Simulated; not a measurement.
# K2LiAlF6, PBE: a self-consistent calculation at fixed positions

Program: an electronic-structure code (development build), plane waves with its own PAW datasets. The cell is strained, with displaced atoms. It was generated, and needn't be a real material.

## Input

Lengths are in Å, energies in eV and positions fractional. Keys for the starting density, mixing and convergence are left out.

```yaml
crystal:
  lattice:
    - [-0.000726, 4.012211, 4.009951]
    - [4.013342, -0.001518, 4.010743]
    - [4.013833, 4.013493, -0.002008]
  atoms:
    - { symbol: K, position: [0.268065, 0.248677, 0.254453] }
    - { symbol: K, position: [0.765252, 0.745207, 0.747614] }
    - { symbol: Li, position: [0.510983, 0.487447, 0.490622] }
    - { symbol: Al, position: [0.999587, 0.006162, 0.992339] }
    - { symbol: F, position: [0.796637, 0.219042, 0.208193] }
    - { symbol: F, position: [0.235699, 0.767429, 0.23766] }
    - { symbol: F, position: [0.242543, 0.756933, 0.778115] }
    - { symbol: F, position: [0.772812, 0.231113, 0.762086] }
    - { symbol: F, position: [0.228462, 0.248897, 0.754195] }
    - { symbol: F, position: [0.759976, 0.779523, 0.220114] }
kpoints:
  mp_grid: { grid: [4, 4, 4], shift: [0.0, 0.0, 0.0] }
magnetization:
  spin_polarized: false
scf:
  occupations: { method: fermi_dirac }
  lower_state_search: "off"
hamiltonian:
  pseudopotentials: { kind: paw }
  xc: pbe
basis:
  ecutwfc: 420
```

## Result

- Free energy: -8683.0921 eV per cell, -868.3092 eV per atom (its zero depends on the PAW datasets)
- Energy extrapolated to zero smearing: -8683.0921 eV per cell
- Valence electrons: 66
- k-points at the start of the run: 36
- Spin: not polarised

Electrons near each atom are the smooth valence density's integral over a sphere (radii in Å: K 1.40, Li 1.40, Al 1.40, F 0.96). The spheres may overlap, only waves up to 11 Å⁻¹ are summed, and the values aren't ionic charges.

| Atom | Electrons |
|---|---|
| K 1 | 7.85 |
| K 2 | 7.85 |
| Li 3 | 2.82 |
| Al 4 | 4.21 |
| F 5 | 6.79 |
| F 6 | 6.74 |
| F 7 | 6.75 |
| F 8 | 6.76 |
| F 9 | 6.75 |
| F 10 | 6.75 |

Long-wave Fourier components of the smooth valence density, as its integral over the cell times exp(-iG·r), in electrons:

| h k l | d, Å | Re | Im |
|---|---|---|---|
| 0 0 1 | 4.635 | 3.92 | 0.16 |
| 0 1 0 | 4.635 | 3.12 | -0.18 |
| 1 0 0 | 4.633 | 3.85 | -0.12 |
| 1 1 1 | 4.632 | 3.91 | -0.18 |
| 0 1 1 | 4.014 | 3.71 | -1.31 |
| 1 0 1 | 4.014 | 3.08 | 2.21 |
| 1 1 0 | 4.011 | 3.18 | 0.84 |
| 1 -1 0 | 2.838 | 1.70 | 2.30 |
| 0 1 -1 | 2.838 | 1.44 | 2.34 |
| 1 1 2 | 2.838 | 1.74 | 0.30 |
| 1 0 -1 | 2.838 | 2.05 | 0.66 |
| 1 2 1 | 2.837 | 1.54 | -0.71 |
| 2 1 1 | 2.836 | 1.08 | -3.39 |
| 1 0 2 | 2.421 | -0.06 | 0.06 |

This state isn't known to be the ground state.
